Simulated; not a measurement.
# I6PdRb2, LDA: a self-consistent calculation at fixed positions

Program: an electronic-structure code (development build), plane waves with its own PAW datasets. The cell matches entry 1526585 of the Crystallography Open Database, at 1.034 times its volume per atom.

## Input

Lengths are in Å, energies in eV and positions fractional. Keys for the starting density, mixing and convergence are left out.

```yaml
crystal:
  lattice:
    - [0.0, 5.654848, 5.654848]
    - [5.654848, 0.0, 5.654848]
    - [5.654848, 5.654848, 0.0]
  atoms:
    - { symbol: I, position: [0.762, 0.238, 0.238] }
    - { symbol: I, position: [0.238, 0.762, 0.238] }
    - { symbol: I, position: [0.238, 0.762, 0.762] }
    - { symbol: I, position: [0.762, 0.238, 0.762] }
    - { symbol: I, position: [0.238, 0.238, 0.762] }
    - { symbol: I, position: [0.762, 0.762, 0.238] }
    - { symbol: Pd, position: [0.0, 0.0, 0.0] }
    - { symbol: Rb, position: [0.25, 0.25, 0.25] }
    - { symbol: Rb, position: [0.75, 0.75, 0.75] }
kpoints:
  mp_grid: { grid: [3, 3, 3], shift: [0.0, 0.0, 0.0] }
magnetization:
  spin_polarized: false
scf:
  occupations: { method: fermi_dirac }
  lower_state_search: "off"
hamiltonian:
  pseudopotentials: { kind: paw }
  xc: lda
basis:
  ecutwfc: 420
```

## Result

- Free energy: -57327.9140 eV per cell, -6369.7682 eV per atom (its zero depends on the PAW datasets)
- Energy extrapolated to zero smearing: -57327.8663 eV per cell
- Valence electrons: 138
- k-points at the start of the run: 4
- Spin: not polarised

Electrons near each atom are the smooth valence density's integral over a sphere (radii in Å: I 1.40, Pd 1.40, Rb 1.40). The spheres may overlap, only waves up to 11 Å⁻¹ are summed, and the values aren't ionic charges.

| Atom | Electrons |
|---|---|
| I 1 | 15.06 |
| I 2 | 15.06 |
| I 3 | 15.06 |
| I 4 | 15.06 |
| I 5 | 15.06 |
| I 6 | 15.06 |
| Pd 7 | 17.30 |
| Rb 8 | 7.43 |
| Rb 9 | 7.43 |

Long-wave Fourier components of the smooth valence density, as its integral over the cell times exp(-iG·r), in electrons:

| h k l | d, Å | Re | Im |
|---|---|---|---|
| 0 0 1 | 6.530 | 23.0 | 0.00 |
| 0 1 0 | 6.530 | 23.0 | 0.00 |
| 1 0 0 | 6.530 | 23.0 | 0.00 |
| 1 1 1 | 6.530 | 23.0 | 0.00 |
| 0 1 1 | 5.655 | 31.0 | 0.00 |
| 1 0 1 | 5.655 | 31.0 | 0.00 |
| 1 1 0 | 5.655 | 31.0 | 0.00 |
| 0 1 -1 | 3.999 | 0.45 | 0.00 |
| 1 0 -1 | 3.999 | 0.45 | 0.00 |
| 1 1 2 | 3.999 | 0.45 | 0.00 |
| 1 2 1 | 3.999 | 0.45 | 0.00 |
| 1 -1 0 | 3.999 | 0.45 | 0.00 |
| 2 1 1 | 3.999 | 0.45 | 0.00 |
| 0 1 2 | 3.410 | 11.0 | 0.00 |

This state isn't known to be the ground state.
